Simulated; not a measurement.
# F2, PBE: a self-consistent calculation at fixed positions

Program: an electronic-structure code (development build), plane waves with its own PAW datasets. The system is an isolated atom, molecule or cluster in a periodic box.

## Input

Lengths are in Å, energies in eV and positions fractional. Keys for the starting density, mixing and convergence are left out.

```yaml
crystal:
  lattice:
    - [9.881463, 0.0, 0.0]
    - [0.0, 9.612065, 0.0]
    - [0.0, 0.0, 10.660485]
  atoms:
    - { symbol: F, position: [0.018892, 0.97442, 0.857491] }
    - { symbol: F, position: [0.040894, 0.912291, 0.764302] }
kpoints:
  mp_grid: { grid: [1, 1, 1], shift: [0.0, 0.0, 0.0] }
magnetization:
  spin_polarized: false
scf:
  occupations: { method: fermi_dirac }
  lower_state_search: "off"
hamiltonian:
  pseudopotentials: { kind: paw }
  xc: pbe
basis:
  ecutwfc: 420
```

## Result

- Free energy: -1609.5888 eV per cell, -804.7944 eV per atom (its zero depends on the PAW datasets)
- Energy extrapolated to zero smearing: -1609.5888 eV per cell
- Valence electrons: 14
- k-points at the start of the run: 1
- Spin: not polarised

Electrons near each atom are the smooth valence density's integral over a sphere (radii in Å: F 0.96). The spheres may overlap, only waves up to 11 Å⁻¹ are summed, and the values aren't ionic charges.

| Atom | Electrons |
|---|---|
| F 1 | 7.25 |
| F 2 | 7.25 |

Long-wave Fourier components of the smooth valence density, as its integral over the cell times exp(-iG·r), in electrons:

| h k l | d, Å | Re | Im |
|---|---|---|---|
| 0 0 1 | 10.661 | 4.88 | 12.1 |
| 1 0 0 | 9.882 | 13.3 | -2.53 |
| 0 1 0 | 9.612 | 12.5 | 4.64 |
| 1 0 1 | 7.247 | 7.00 | 10.9 |
| 1 0 -1 | 7.247 | 2.41 | -12.2 |
| 0 1 1 | 7.139 | 0.31 | 11.7 |
| 0 1 -1 | 7.139 | 8.88 | -9.76 |
| 1 1 0 | 6.890 | 12.9 | 2.19 |
| 1 -1 0 | 6.890 | 10.9 | -6.60 |
| 1 1 1 | 5.787 | 2.51 | 11.5 |
| 1 1 -1 | 5.787 | 6.66 | -10.8 |
| 1 -1 1 | 5.787 | 10.3 | 7.75 |
| 1 -1 -1 | 5.787 | -1.76 | -10.8 |
| 0 0 2 | 5.330 | -7.64 | 7.34 |

This state isn't known to be the ground state.
